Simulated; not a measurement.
# La2Ni2ONP2, PBE +U: a self-consistent calculation at fixed positions

Program: an electronic-structure code (development build), plane waves with its own PAW datasets. The cell is a crystal's, with a point defect. It was generated, and needn't be a real material.

## Input

Lengths are in Å, energies in eV and positions fractional. Keys for the starting density, mixing and convergence are left out.

```yaml
crystal:
  lattice:
    - [4.254888, -0.105187, 0.051762]
    - [-0.105187, 4.06723, -0.054918]
    - [0.103624, -0.109941, 8.015578]
  atoms:
    - { symbol: La, position: [0.256187, 0.251451, 0.139753] }
    - { symbol: La, position: [0.765852, 0.761483, 0.847716] }
    - { symbol: Ni, position: [0.72843, 0.2743, 0.504446] }
    - { symbol: Ni, position: [0.248576, 0.76355, 0.521679] }
    - { symbol: O, position: [0.751758, 0.23883, 0.009601] }
    - { symbol: "N", position: [0.243183, 0.742656, 0.012022] }
    - { symbol: P, position: [0.243548, 0.265357, 0.617203] }
    - { symbol: P, position: [0.732956, 0.744557, 0.382086] }
kpoints:
  mp_grid: { grid: [4, 5, 3], shift: [0.5, 0.5, 0.0] }
magnetization:
  spin_polarized: true
scf:
  occupations: { method: fermi_dirac }
hamiltonian:
  pseudopotentials: { kind: paw }
  xc: pbe
  hubbard:
    projectors: all-electron-ortho-atomic
    sites: [{ species: Ni, l: d, u_eff: 2.72 }]
basis:
  ecutwfc: 420
```

## Result

- Free energy: -26647.8006 eV per cell, -3330.9751 eV per atom (its zero depends on the PAW datasets)
- Energy extrapolated to zero smearing: -26647.7469 eV per cell
- Valence electrons: 79
- k-points at the start of the run: 30
- Spin: collinear, with every site's spin moment under 0.01 μB

Electrons near each atom are the smooth valence density's integral over a sphere (radii in Å: La 1.40, Ni 1.38, O 0.95, N 1.02, P 1.39). The spheres may overlap, only waves up to 11 Å⁻¹ are summed, and the values aren't ionic charges.

| Atom | Electrons |
|---|---|
| La 1 | 8.45 |
| La 2 | 8.26 |
| Ni 3 | 17.97 |
| Ni 4 | 18.00 |
| O 5 | 5.69 |
| N 6 | 4.82 |
| P 7 | 4.82 |
| P 8 | 4.58 |

Long-wave Fourier components of the smooth valence density, as its integral over the cell times exp(-iG·r), in electrons:

| h k l | d, Å | Re | Im |
|---|---|---|---|
| 0 0 1 | 8.012 | -18.6 | 2.50 |
| 1 0 0 | 4.250 | -1.53 | 0.73 |
| 0 1 0 | 4.062 | -0.86 | -0.87 |
| 0 0 2 | 4.006 | 36.7 | -6.54 |
| 1 0 1 | 3.792 | -1.32 | 1.49 |
| 1 0 -1 | 3.717 | 6.08 | -0.16 |
| 0 1 -1 | 3.662 | 8.45 | -1.68 |
| 0 1 1 | 3.585 | -5.10 | -0.99 |
| 1 -1 0 | 3.013 | -23.1 | -4.67 |
| 1 0 2 | 2.951 | -15.4 | 1.14 |
| 0 1 -2 | 2.891 | 6.74 | -2.16 |
| 1 0 -2 | 2.881 | 11.6 | 0.55 |
| 1 1 0 | 2.866 | 23.9 | -0.02 |
| 1 -1 1 | 2.855 | 20.6 | 3.57 |

This state isn't known to be the ground state.
